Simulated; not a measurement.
# Sr4Te4, r2SCAN: a self-consistent calculation at fixed positions

Program: an electronic-structure code (development build), plane waves with its own PAW datasets. The cell is a crystal's, with a point defect. It was generated, and needn't be a real material.

## Input

Lengths are in Å, energies in eV and positions fractional. Keys for the starting density, mixing and convergence are left out.

```yaml
crystal:
  lattice:
    - [-3.210806, 0.021178, 3.205248]
    - [3.250618, -6.379367, 3.202704]
    - [3.209119, 6.380224, 3.245918]
  atoms:
    - { symbol: Sr, position: [0.037947, 0.967129, 0.001025] }
    - { symbol: Sr, position: [0.951516, 0.486374, 0.456729] }
    - { symbol: Te, position: [0.480907, 0.02389, 0.522176] }
    - { symbol: Sr, position: [0.50312, 0.482914, 0.96898] }
    - { symbol: Sr, position: [0.000205, 0.270405, 0.767492] }
    - { symbol: Te, position: [0.037627, 0.742679, 0.256831] }
    - { symbol: Te, position: [0.497407, 0.277125, 0.249292] }
    - { symbol: Te, position: [0.45007, 0.723365, 0.727002] }
kpoints:
  mp_grid: { grid: [4, 3, 3], shift: [0.0, 0.5, 0.5] }
magnetization:
  spin_polarized: false
scf:
  occupations: { method: cold, width: 0.2261 }
  lower_state_search: "off"
hamiltonian:
  pseudopotentials: { kind: paw }
  xc: r2scan
basis:
  ecutwfc: 500
```

## Result

- Free energy: -42205.7308 eV per cell, -5275.7164 eV per atom (its zero depends on the PAW datasets)
- Energy extrapolated to zero smearing: -42205.7381 eV per cell
- Valence electrons: 104
- k-points at the start of the run: 19
- Spin: not polarised

Electrons near each atom are the smooth valence density's integral over a sphere (radii in Å: Sr 1.40, Te 1.40). The spheres may overlap, only waves up to 11 Å⁻¹ are summed, and the values aren't ionic charges.

| Atom | Electrons |
|---|---|
| Sr 1 | 8.05 |
| Sr 2 | 8.18 |
| Te 3 | 14.10 |
| Sr 4 | 8.17 |
| Sr 5 | 8.16 |
| Te 6 | 14.23 |
| Te 7 | 14.31 |
| Te 8 | 14.26 |

Long-wave Fourier components of the smooth valence density, as its integral over the cell times exp(-iG·r), in electrons:

| h k l | d, Å | Re | Im |
|---|---|---|---|
| 0 0 1 | 7.424 | -7.57 | -5.06 |
| 0 1 0 | 7.423 | -0.89 | 4.18 |
| 0 1 -1 | 6.380 | -0.49 | -2.17 |
| 0 1 1 | 4.564 | -10.8 | 2.20 |
| 1 0 0 | 4.537 | -11.9 | -7.96 |
| 1 -1 0 | 3.883 | -9.06 | -12.9 |
| 1 0 1 | 3.878 | 8.69 | -10.2 |
| 1 0 -1 | 3.864 | 5.97 | 7.95 |
| 1 1 0 | 3.859 | 3.41 | 5.23 |
| 0 1 -2 | 3.855 | 7.81 | 1.63 |
| 0 2 -1 | 3.855 | -9.63 | 0.08 |
| 1 -1 1 | 3.714 | -11.0 | 0.15 |
| 0 0 2 | 3.712 | -12.1 | 0.63 |
| 0 2 0 | 3.711 | -10.6 | 1.38 |

This state isn't known to be the ground state.
